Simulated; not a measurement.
# Si2Ni2Pr, PBE +U: a self-consistent calculation at fixed positions

Program: an electronic-structure code (development build), plane waves with its own PAW datasets. The cell is strained, with displaced atoms. It was generated, and needn't be a real material.

## Input

Lengths are in Å, energies in eV and positions fractional. Keys for the starting density, mixing and convergence are left out.

```yaml
crystal:
  lattice:
    - [0.019395, 4.089639, 0.04152]
    - [3.999102, 0.019395, 0.021534]
    - [1.983638, 2.005138, -4.752812]
  atoms:
    - { symbol: Si, position: [0.387194, 0.356294, 0.265167], spin: 0.0 }
    - { symbol: Si, position: [0.662919, 0.624914, 0.724443], spin: 0.0 }
    - { symbol: Ni, position: [0.203808, 0.714807, 0.51179], spin: 2.0 }
    - { symbol: Ni, position: [0.726518, 0.246644, 0.528271], spin: 2.0 }
    - { symbol: Pr, position: [0.997018, 0.000514, 0.005675], spin: 2.0 }
kpoints:
  mp_grid: { grid: [5, 5, 4], shift: [0.5, 0.0, 0.5] }
magnetization:
  spin_polarized: true
scf:
  occupations: { method: fermi_dirac }
hamiltonian:
  pseudopotentials: { kind: paw }
  xc: pbe
  hubbard:
    projectors: all-electron-ortho-atomic
    sites:
      - { species: Ni, l: d, u_eff: 5.89 }
      - { species: Pr, l: f, u_eff: 3.95 }
basis:
  ecutwfc: 420
```

## Result

- Free energy: -19883.0325 eV per cell, -3976.6065 eV per atom (its zero depends on the PAW datasets)
- Energy extrapolated to zero smearing: -19882.9864 eV per cell
- Valence electrons: 57
- k-points at the start of the run: 50
- Spin: collinear
- Total spin moment of the cell: about 2.1 μB

Electrons near each atom are the smooth valence density's integral over a sphere (radii in Å: Si 1.40, Ni 1.38, Pr 1.40). The spheres may overlap, only waves up to 11 Å⁻¹ are summed, and the values aren't ionic charges. The spin moments are the program's own, from other spheres that don't overlap.

| Atom | Electrons | Spin moment, μB |
|---|---|---|
| Si 1 | 3.56 | 0.00 |
| Si 2 | 3.99 | 0.00 |
| Ni 3 | 18.17 | 0.01 |
| Ni 4 | 18.16 | 0.01 |
| Pr 5 | 10.44 | 1.98 |

Long-wave Fourier components of the smooth valence density, as its integral over the cell times exp(-iG·r), in electrons:

| h k l | d, Å | Re | Im |
|---|---|---|---|
| 0 0 1 | 4.783 | -23.4 | 3.70 |
| 1 0 0 | 3.788 | 7.18 | 1.00 |
| 1 0 1 | 3.732 | 1.22 | -0.16 |
| 0 1 0 | 3.703 | 1.92 | -0.53 |
| 0 1 1 | 3.676 | 9.45 | -0.52 |
| 1 1 1 | 2.873 | -18.6 | -5.85 |
| 1 -1 0 | 2.845 | -19.7 | -2.96 |
| 1 0 -1 | 2.540 | 4.70 | -0.15 |
| 0 1 -1 | 2.506 | 6.17 | 0.45 |
| 1 0 2 | 2.490 | 9.22 | -0.46 |
| 1 1 0 | 2.487 | 26.9 | 8.24 |
| 0 1 2 | 2.480 | -0.11 | 0.47 |
| 1 -1 -1 | 2.453 | 27.6 | 5.72 |
| 1 1 2 | 2.439 | 27.2 | 1.89 |

This state isn't known to be the ground state. An open f shell has many self-consistent states, and a run often ends in a higher one.
